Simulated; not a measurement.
# NaCd4As3, PBE: a self-consistent calculation at fixed positions

Program: an electronic-structure code (development build), plane waves with its own PAW datasets. The cell is strained, with displaced atoms. It was generated, and needn't be a real material.

## Input

Lengths are in Å, energies in eV and positions fractional. Keys for the starting density, mixing and convergence are left out.

```yaml
crystal:
  lattice:
    - [2.179801, 3.800847, 0.003806]
    - [-2.162087, 3.79062, 0.019369]
    - [-0.045127, -2.496768, 10.994277]
  atoms:
    - { symbol: Na, position: [0.502358, 0.483568, 0.488531] }
    - { symbol: Cd, position: [0.157108, 0.08607, 0.283249] }
    - { symbol: Cd, position: [0.936031, 0.909697, 0.709027] }
    - { symbol: Cd, position: [0.280961, 0.319685, 0.894096] }
    - { symbol: Cd, position: [0.685019, 0.728208, 0.097542] }
    - { symbol: As, position: [0.213407, 0.186822, 0.649138] }
    - { symbol: As, position: [0.776133, 0.750056, 0.331815] }
    - { symbol: As, position: [0.987596, 0.007418, 0.983263] }
kpoints:
  mp_grid: { grid: [5, 5, 2], shift: [0.0, 0.0, 0.5] }
magnetization:
  spin_polarized: false
scf:
  occupations: { method: fermi_dirac, width: 0.0284 }
  lower_state_search: "off"
hamiltonian:
  pseudopotentials: { kind: paw }
  xc: pbe
basis:
  ecutwfc: 420
```

## Result

- Free energy: -49073.1708 eV per cell, -6134.1464 eV per atom (its zero depends on the PAW datasets)
- Energy extrapolated to zero smearing: -49073.1705 eV per cell
- Valence electrons: 134
- k-points at the start of the run: 25
- Spin: not polarised

Electrons near each atom are the smooth valence density's integral over a sphere (radii in Å: Na 1.40, Cd 1.40, As 1.40). The spheres may overlap, only waves up to 11 Å⁻¹ are summed, and the values aren't ionic charges.

| Atom | Electrons |
|---|---|
| Na 1 | 8.27 |
| Cd 2 | 18.91 |
| Cd 3 | 18.88 |
| Cd 4 | 18.78 |
| Cd 5 | 18.75 |
| As 6 | 14.22 |
| As 7 | 14.31 |
| As 8 | 14.14 |

Long-wave Fourier components of the smooth valence density, as its integral over the cell times exp(-iG·r), in electrons:

| h k l | d, Å | Re | Im |
|---|---|---|---|
| 0 0 1 | 11.002 | 12.0 | 0.57 |
| 0 0 2 | 5.501 | -11.1 | 1.59 |
| 1 1 -1 | 3.768 | 22.8 | -7.28 |
| 1 0 0 | 3.751 | 22.2 | -6.55 |
| 0 1 0 | 3.741 | 26.1 | 1.28 |
| 1 1 0 | 3.704 | -17.9 | -5.41 |
| 1 0 -1 | 3.684 | -14.3 | -6.54 |
| 0 0 3 | 3.667 | 35.1 | 6.61 |
| 0 1 -1 | 3.660 | -16.8 | -0.28 |
| 1 1 -2 | 3.440 | 22.6 | 5.29 |
| 0 1 1 | 3.434 | 22.4 | 3.85 |
| 1 0 1 | 3.430 | 20.5 | 11.3 |
| 1 1 1 | 3.299 | -35.2 | 13.1 |
| 1 0 -2 | 3.283 | -33.3 | 5.88 |

This state isn't known to be the ground state.
